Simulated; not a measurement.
# Ag5AuSn2, a composed functional: a self-consistent calculation at fixed positions

Program: an electronic-structure code (development build), plane waves with its own PAW datasets. The cell is a crystal's, with a point defect. It was generated, and needn't be a real material.

## Input

Lengths are in Å, energies in eV and positions fractional. Keys for the starting density, mixing and convergence are left out.

```yaml
crystal:
  lattice:
    - [6.14449, -0.029922, -0.024975]
    - [-0.023966, 4.860686, 0.010064]
    - [-0.021696, 0.010914, 5.234119]
  atoms:
    - { symbol: Ag, position: [0.996331, 0.252625, 0.667871] }
    - { symbol: Ag, position: [0.5078, 0.246551, 0.672786] }
    - { symbol: Ag, position: [0.491298, 0.745909, 0.332503] }
    - { symbol: Ag, position: [0.008392, 0.764395, 0.340733] }
    - { symbol: Au, position: [0.239095, 0.752044, 0.823411] }
    - { symbol: Ag, position: [0.746087, 0.248831, 0.167471] }
    - { symbol: Sn, position: [0.254462, 0.264296, 0.17148] }
    - { symbol: Sn, position: [0.750766, 0.750557, 0.819437] }
kpoints:
  mp_grid: { grid: [3, 4, 4], shift: [0.5, 0.5, 0.5] }
magnetization:
  spin_polarized: false
scf:
  occupations: { method: fermi_dirac }
  lower_state_search: "off"
hamiltonian:
  pseudopotentials: { kind: paw }
  xc: { exchange: { b88: 0.31, rpw86: 0.69 }, correlation: pbe }
basis:
  ecutwfc: 420
```

## Result

- Free energy: -63485.9160 eV per cell, -7935.7395 eV per atom (its zero depends on the PAW datasets)
- Energy extrapolated to zero smearing: -63485.8797 eV per cell
- Valence electrons: 142
- k-points at the start of the run: 24
- Spin: not polarised

Electrons near each atom are the smooth valence density's integral over a sphere (radii in Å: Ag 1.40, Au 1.40, Sn 1.40). The spheres may overlap, only waves up to 11 Å⁻¹ are summed, and the values aren't ionic charges.

| Atom | Electrons |
|---|---|
| Ag 1 | 18.05 |
| Ag 2 | 18.05 |
| Ag 3 | 18.05 |
| Ag 4 | 18.05 |
| Au 5 | 17.79 |
| Ag 6 | 18.03 |
| Sn 7 | 12.20 |
| Sn 8 | 12.20 |

Long-wave Fourier components of the smooth valence density, as its integral over the cell times exp(-iG·r), in electrons:

| h k l | d, Å | Re | Im |
|---|---|---|---|
| 1 0 0 | 6.144 | 0.47 | -0.28 |
| 0 0 1 | 5.234 | -7.30 | 1.12 |
| 0 1 0 | 4.861 | 0.49 | -0.44 |
| 1 0 -1 | 4.000 | -6.50 | -0.83 |
| 1 0 1 | 3.968 | 4.64 | 2.51 |
| 1 -1 0 | 3.830 | -10.6 | -0.77 |
| 1 1 0 | 3.794 | 12.9 | 2.35 |
| 0 1 1 | 3.569 | 7.19 | -2.38 |
| 0 1 -1 | 3.554 | -8.76 | -2.65 |
| 1 -1 -1 | 3.103 | -5.34 | 0.56 |
| 1 -1 1 | 3.079 | -2.00 | -0.74 |
| 1 1 -1 | 3.075 | 2.62 | 3.59 |
| 2 0 0 | 3.072 | 9.90 | -2.35 |
| 1 1 1 | 3.069 | 2.51 | -1.94 |

This state isn't known to be the ground state.
